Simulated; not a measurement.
# Cl6ReRb, r2SCAN with spin-orbit coupling: a self-consistent calculation at fixed positions

Program: an electronic-structure code (development build), plane waves with its own PAW datasets. The cell is a known structure type with other elements put in, then strained and with its atoms displaced. It was generated, and needn't be a real material.

## Input

Lengths are in Å, energies in eV and positions fractional. Keys for the starting density, mixing and convergence are left out.

```yaml
crystal:
  lattice:
    - [4.703248, 2.716583, 3.240849]
    - [-4.688109, 2.684631, 3.245636]
    - [-0.020101, -5.406994, 3.248081]
  atoms:
    - { symbol: Cl, position: [0.192359, 0.920034, 0.271075] }
    - { symbol: Cl, position: [0.287103, 0.228581, 0.923458] }
    - { symbol: Cl, position: [0.926156, 0.272223, 0.193314] }
    - { symbol: Cl, position: [0.814759, 0.121838, 0.740367] }
    - { symbol: Cl, position: [0.701802, 0.789584, 0.080219] }
    - { symbol: Cl, position: [0.032283, 0.729048, 0.743718] }
    - { symbol: Re, position: [0.986568, 0.994657, 0.007392] }
    - { symbol: Rb, position: [0.520545, 0.494591, 0.4836] }
kpoints:
  mp_grid: { grid: [3, 3, 3], shift: [0.0, 0.0, 0.5] }
magnetization:
  noncollinear: true
  spin_orbit: true
scf:
  occupations: { method: fermi_dirac }
hamiltonian:
  pseudopotentials: { kind: paw_fr }
  xc: r2scan
basis:
  ecutwfc: 500
```

## Result

- Free energy: -20637.1214 eV per cell, -2579.6402 eV per atom (its zero depends on the PAW datasets)
- Energy extrapolated to zero smearing: -20636.9980 eV per cell
- Valence electrons: 66
- k-points at the start of the run: 14
- Spin: spinor wavefunctions, with every site's spin moment under 0.01 μB

Electrons near each atom are the smooth valence density's integral over a sphere (radii in Å: Cl 1.28, Re 1.40, Rb 1.40). The spheres may overlap, only waves up to 11 Å⁻¹ are summed, and the values aren't ionic charges.

| Atom | Electrons |
|---|---|
| Cl 1 | 6.40 |
| Cl 2 | 6.25 |
| Cl 3 | 6.46 |
| Cl 4 | 6.39 |
| Cl 5 | 6.33 |
| Cl 6 | 6.28 |
| Re 7 | 14.30 |
| Rb 8 | 7.42 |

Long-wave Fourier components of the smooth valence density, as its integral over the cell times exp(-iG·r), in electrons:

| h k l | d, Å | Re | Im |
|---|---|---|---|
| 1 0 0 | 6.245 | 18.1 | 3.20 |
| 0 0 1 | 6.233 | 16.9 | -0.88 |
| 0 1 0 | 6.229 | 15.7 | -1.28 |
| 1 0 -1 | 4.698 | 17.3 | -0.16 |
| 1 -1 0 | 4.696 | 19.4 | -0.53 |
| 0 1 -1 | 4.671 | 17.0 | -0.81 |
| 0 1 1 | 4.182 | 17.7 | -2.58 |
| 1 0 1 | 4.172 | 13.4 | 2.30 |
| 1 1 0 | 4.171 | 16.4 | -0.01 |
| 1 -1 -1 | 3.761 | 9.97 | 4.72 |
| 1 1 -1 | 3.741 | 9.66 | 1.69 |
| 1 -1 1 | 3.740 | 11.9 | 2.75 |
| 1 1 1 | 3.245 | -14.4 | -0.63 |
| 2 0 0 | 3.122 | 6.42 | 1.64 |

A later search on this cell and these settings reached a state 43 meV per atom lower, so the state above isn't the ground state.
